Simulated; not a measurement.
# Pt3S4Rb2, a composed functional: a self-consistent calculation at fixed positions

Program: an electronic-structure code (development build), plane waves with its own PAW datasets. The cell is a known structure type with other elements put in, then strained and with its atoms displaced. It was generated, and needn't be a real material.

## Input

Lengths are in Å, energies in eV and positions fractional. Keys for the starting density, mixing and convergence are left out.

```yaml
crystal:
  lattice:
    - [-5.338329, 0.000168, 3.140926]
    - [5.338353, -0.000305, 3.140966]
    - [-0.000284, 6.684012, 3.140801]
  atoms:
    - { symbol: Pt, position: [0.032183, 0.017605, 0.999381] }
    - { symbol: S, position: [0.75383, 0.059617, 0.218225] }
    - { symbol: S, position: [0.295237, 0.965814, 0.73544] }
    - { symbol: S, position: [0.971035, 0.333345, 0.75297] }
    - { symbol: S, position: [0.058132, 0.720073, 0.250842] }
    - { symbol: Pt, position: [0.999711, 0.503143, 0.971409] }
    - { symbol: Pt, position: [0.530213, 0.041997, 0.008664] }
    - { symbol: Rb, position: [0.658046, 0.663387, 0.692309] }
    - { symbol: Rb, position: [0.348236, 0.356079, 0.326685] }
kpoints:
  mp_grid: { grid: [4, 4, 3], shift: [0.5, 0.5, 0.5] }
magnetization:
  spin_polarized: false
scf:
  occupations: { method: methfessel_paxton, width: 0.0259 }
  lower_state_search: "off"
hamiltonian:
  pseudopotentials: { kind: paw }
  xc: { exchange: { slater: 0.69, pbe: 0.31 }, correlation: pbe }
basis:
  ecutwfc: 420
```

## Result

- Free energy: -46624.6709 eV per cell, -5180.5190 eV per atom (its zero depends on the PAW datasets)
- Energy extrapolated to zero smearing: -46624.6709 eV per cell
- Valence electrons: 96
- k-points at the start of the run: 24
- Spin: not polarised

Electrons near each atom are the smooth valence density's integral over a sphere (radii in Å: Pt 1.40, S 1.32, Rb 1.40). The spheres may overlap, only waves up to 11 Å⁻¹ are summed, and the values aren't ionic charges.

| Atom | Electrons |
|---|---|
| Pt 1 | 17.08 |
| S 2 | 5.57 |
| S 3 | 5.25 |
| S 4 | 5.60 |
| S 5 | 5.22 |
| Pt 6 | 17.23 |
| Pt 7 | 17.01 |
| Rb 8 | 7.44 |
| Rb 9 | 7.44 |

Long-wave Fourier components of the smooth valence density, as its integral over the cell times exp(-iG·r), in electrons:

| h k l | d, Å | Re | Im |
|---|---|---|---|
| 0 0 1 | 6.684 | 42.7 | 2.53 |
| 1 -1 0 | 5.338 | -11.0 | -2.49 |
| 0 1 0 | 5.018 | 12.3 | -4.88 |
| 1 0 1 | 5.018 | 14.3 | 4.04 |
| 1 0 0 | 5.018 | 14.8 | -0.66 |
| 0 1 1 | 5.018 | 13.5 | -9.39 |
| 1 -1 1 | 4.171 | -17.3 | -3.96 |
| 1 -1 -1 | 4.171 | -18.9 | 0.78 |
| 0 1 -1 | 3.441 | 17.7 | -1.11 |
| 1 0 2 | 3.441 | 16.5 | 5.15 |
| 1 0 -1 | 3.441 | 17.0 | -0.84 |
| 0 1 2 | 3.441 | 17.5 | -13.2 |
| 0 0 2 | 3.342 | 16.7 | 2.13 |
| 1 1 1 | 3.141 | 9.10 | -2.91 |

This state isn't known to be the ground state.
